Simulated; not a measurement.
# K2Br6Re, PBE: a self-consistent calculation at fixed positions

Program: an electronic-structure code (development build), plane waves with its own PAW datasets. The cell is a known structure type with other elements put in, then strained and with its atoms displaced. It was generated, and needn't be a real material.

## Input

Lengths are in Å, energies in eV and positions fractional. Keys for the starting density, mixing and convergence are left out.

```yaml
crystal:
  lattice:
    - [0.011193, 5.135576, 5.173554]
    - [5.046025, 0.14591, 5.038837]
    - [5.235252, 5.190086, -0.043318]
  atoms:
    - { symbol: K, position: [0.257672, 0.237287, 0.242061] }
    - { symbol: K, position: [0.742696, 0.771676, 0.757279] }
    - { symbol: Br, position: [0.79528, 0.211356, 0.230146] }
    - { symbol: Br, position: [0.214898, 0.775127, 0.256883] }
    - { symbol: Br, position: [0.247684, 0.760964, 0.744283] }
    - { symbol: Br, position: [0.785395, 0.209859, 0.778147] }
    - { symbol: Br, position: [0.254293, 0.221302, 0.780707] }
    - { symbol: Br, position: [0.784271, 0.76723, 0.206404] }
    - { symbol: Re, position: [0.999559, 0.006251, 0.996773] }
kpoints:
  mp_grid: { grid: [3, 3, 3], shift: [0.5, 0.0, 0.0] }
magnetization:
  spin_polarized: false
scf:
  occupations: { method: fermi_dirac }
  lower_state_search: "off"
hamiltonian:
  pseudopotentials: { kind: paw }
  xc: pbe
basis:
  ecutwfc: 420
```

## Result

- Free energy: -30649.0762 eV per cell, -3405.4529 eV per atom (its zero depends on the PAW datasets)
- Energy extrapolated to zero smearing: -30648.9302 eV per cell
- Valence electrons: 75
- k-points at the start of the run: 14
- Spin: not polarised

Electrons near each atom are the smooth valence density's integral over a sphere (radii in Å: K 1.40, Br 1.40, Re 1.40). The spheres may overlap, only waves up to 11 Å⁻¹ are summed, and the values aren't ionic charges.

| Atom | Electrons |
|---|---|
| K 1 | 7.80 |
| K 2 | 7.80 |
| Br 3 | 6.34 |
| Br 4 | 6.21 |
| Br 5 | 6.13 |
| Br 6 | 6.39 |
| Br 7 | 6.20 |
| Br 8 | 6.27 |
| Re 9 | 14.19 |

Long-wave Fourier components of the smooth valence density, as the integral over the cell of the density times exp(-iG·r), in electrons:

| h k l | d, Å | Re | Im |
|---|---|---|---|
| 0 0 1 | 6.018 | 17.2 | 0.33 |
| 1 1 1 | 5.952 | 12.5 | -0.22 |
| 1 0 0 | 5.933 | 17.0 | -0.46 |
| 0 1 0 | 5.728 | 19.5 | -0.10 |
| 0 1 1 | 5.130 | 8.58 | -1.42 |
| 1 1 0 | 5.125 | 8.60 | 0.81 |
| 1 0 1 | 5.086 | 8.53 | -0.02 |
| 1 0 -1 | 3.691 | 14.3 | 3.49 |
| 1 1 2 | 3.686 | 13.6 | 0.18 |
| 2 1 1 | 3.645 | 14.0 | 0.53 |
| 0 1 -1 | 3.576 | 14.3 | -2.01 |
| 1 2 1 | 3.563 | 13.4 | -2.10 |
| 1 -1 0 | 3.542 | 14.4 | 1.46 |
| 0 1 2 | 3.150 | 6.55 | -0.07 |

This state isn't known to be the ground state.
